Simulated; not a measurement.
# Ti2Si2Sm2, PBE +U: a self-consistent calculation at fixed positions

Program: an electronic-structure code (development build), plane waves with its own PAW datasets. The cell is a known structure type with other elements put in, then strained and with its atoms displaced. It was generated, and needn't be a real material.

## Input

Lengths are in Å, energies in eV and positions fractional. Keys for the starting density, mixing and convergence are left out.

```yaml
crystal:
  lattice:
    - [-0.000775, 4.104126, -0.00031]
    - [4.10443, -0.000775, -0.000108]
    - [2.052033, 2.052265, -7.79796]
  atoms:
    - { symbol: Ti, position: [0.489416, 0.003181, 0.006076] }
    - { symbol: Ti, position: [0.991581, 0.496731, 0.007795] }
    - { symbol: Si, position: [0.132073, 0.140888, 0.736519] }
    - { symbol: Si, position: [0.852937, 0.852314, 0.272556] }
    - { symbol: Sm, position: [0.336251, 0.315955, 0.362387] }
    - { symbol: Sm, position: [0.666131, 0.666273, 0.657184] }
kpoints:
  mp_grid: { grid: [5, 5, 3], shift: [0.5, 0.5, 0.5] }
magnetization:
  spin_polarized: true
scf:
  occupations: { method: fermi_dirac }
hamiltonian:
  pseudopotentials: { kind: paw }
  xc: pbe
  hubbard:
    projectors: all-electron-ortho-atomic
    sites:
      - { species: Sm, l: f, u_eff: 7.47 }
      - { species: Ti, l: d, u_eff: 6.59 }
basis:
  ecutwfc: 420
```

## Result

- Free energy: -22751.7848 eV per cell, -3791.9641 eV per atom (its zero depends on the PAW datasets)
- Energy extrapolated to zero smearing: -22751.7405 eV per cell
- Valence electrons: 64
- k-points at the start of the run: 38
- Spin: collinear
- Total spin moment of the cell: about 10.5 μB

Electrons near each atom are the smooth valence density's integral over a sphere (radii in Å: Ti 1.40, Si 1.40, Sm 1.40). The spheres may overlap, only waves up to 11 Å⁻¹ are summed, and the values aren't ionic charges. The spin moments are the program's own, from other spheres that don't overlap.

| Atom | Electrons | Spin moment, μB |
|---|---|---|
| Ti 1 | 10.70 | -1.64 |
| Ti 2 | 10.69 | 1.57 |
| Si 3 | 3.44 | -0.06 |
| Si 4 | 3.43 | -0.06 |
| Sm 5 | 13.66 | 5.09 |
| Sm 6 | 13.66 | 5.09 |

Long-wave Fourier components of the smooth valence density, as its integral over the cell times exp(-iG·r), in electrons:

| h k l | d, Å | Re | Im |
|---|---|---|---|
| 0 0 1 | 7.798 | 3.93 | 0.12 |
| 0 1 1 | 3.969 | -6.67 | -0.23 |
| 0 1 0 | 3.969 | -7.36 | -0.85 |
| 1 0 1 | 3.969 | -5.46 | 0.41 |
| 1 0 0 | 3.969 | -8.49 | 0.08 |
| 0 0 2 | 3.899 | 7.40 | -0.56 |
| 1 0 2 | 3.221 | 15.3 | -2.57 |
| 0 1 2 | 3.221 | 15.7 | -1.27 |
| 0 1 -1 | 3.221 | 15.5 | 1.60 |
| 1 0 -1 | 3.221 | 15.7 | 0.77 |
| 1 -1 0 | 2.903 | 4.41 | -1.81 |
| 1 1 1 | 2.902 | 4.36 | -0.36 |
| 1 -1 1 | 2.720 | -23.6 | 1.03 |
| 1 -1 -1 | 2.720 | -21.9 | -1.38 |

A later search on this cell and these settings reached a lower state, so the state above isn't the ground state. An open f shell has many self-consistent states, and a run often ends in a higher one.
